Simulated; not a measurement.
# PtBr4K2, PBE: a self-consistent calculation at fixed positions

Program: an electronic-structure code (development build), plane waves with its own PAW datasets. The cell is a known structure type with other elements put in, at an estimated volume. It was generated, and needn't be a real material.

## Input

Lengths are in Å, energies in eV and positions fractional. Keys for the starting density, mixing and convergence are left out.

```yaml
crystal:
  lattice:
    - [7.253824, 0.0, 0.0]
    - [0.0, 7.253824, 0.0]
    - [0.0, 0.0, 4.265808]
  atoms:
    - { symbol: Pt, position: [0.5, 0.5, 0.5] }
    - { symbol: Br, position: [0.737, 0.263, 0.5] }
    - { symbol: Br, position: [0.737, 0.737, 0.5] }
    - { symbol: Br, position: [0.263, 0.737, 0.5] }
    - { symbol: Br, position: [0.263, 0.263, 0.5] }
    - { symbol: K, position: [0.0, 0.5, 0.0] }
    - { symbol: K, position: [0.5, 0.0, 0.0] }
kpoints:
  mp_grid: { grid: [3, 3, 4], shift: [0.0, 0.0, 0.0] }
magnetization:
  spin_polarized: false
scf:
  occupations: { method: gaussian, width: 0.0112 }
  lower_state_search: "off"
hamiltonian:
  pseudopotentials: { kind: paw }
  xc: pbe
basis:
  ecutwfc: 420
```

## Result

- Free energy: -26739.1773 eV per cell, -3819.8825 eV per atom (its zero depends on the PAW datasets)
- Energy extrapolated to zero smearing: -26739.1773 eV per cell
- Valence electrons: 64
- k-points at the start of the run: 9
- Spin: not polarised

Electrons near each atom are the smooth valence density's integral over a sphere (radii in Å: Pt 1.40, Br 1.40, K 1.40). The spheres may overlap, only waves up to 11 Å⁻¹ are summed, and the values aren't ionic charges.

| Atom | Electrons |
|---|---|
| Pt 1 | 17.06 |
| Br 2 | 6.17 |
| Br 3 | 6.17 |
| Br 4 | 6.17 |
| Br 5 | 6.17 |
| K 6 | 7.83 |
| K 7 | 7.83 |

Long-wave Fourier components of the smooth valence density, as its integral over the cell times exp(-iG·r), in electrons:

| h k l | d, Å | Re | Im |
|---|---|---|---|
| 0 1 0 | 7.254 | -18.4 | 0.00 |
| 1 0 0 | 7.254 | -18.4 | 0.00 |
| 1 1 0 | 5.129 | 0.97 | 0.00 |
| 1 -1 0 | 5.129 | 0.97 | 0.00 |
| 0 0 1 | 4.266 | -19.0 | 0.00 |
| 0 1 1 | 3.677 | 13.9 | 0.00 |
| 0 1 -1 | 3.677 | 13.9 | 0.00 |
| 1 0 1 | 3.677 | 13.9 | 0.00 |
| 1 0 -1 | 3.677 | 13.9 | 0.00 |
| 0 2 0 | 3.627 | 9.11 | 0.00 |
| 2 0 0 | 3.627 | 9.11 | 0.00 |
| 1 1 1 | 3.280 | -22.5 | 0.00 |
| 1 1 -1 | 3.280 | -22.5 | 0.00 |
| 1 -1 1 | 3.280 | -22.5 | 0.00 |

This state isn't known to be the ground state.
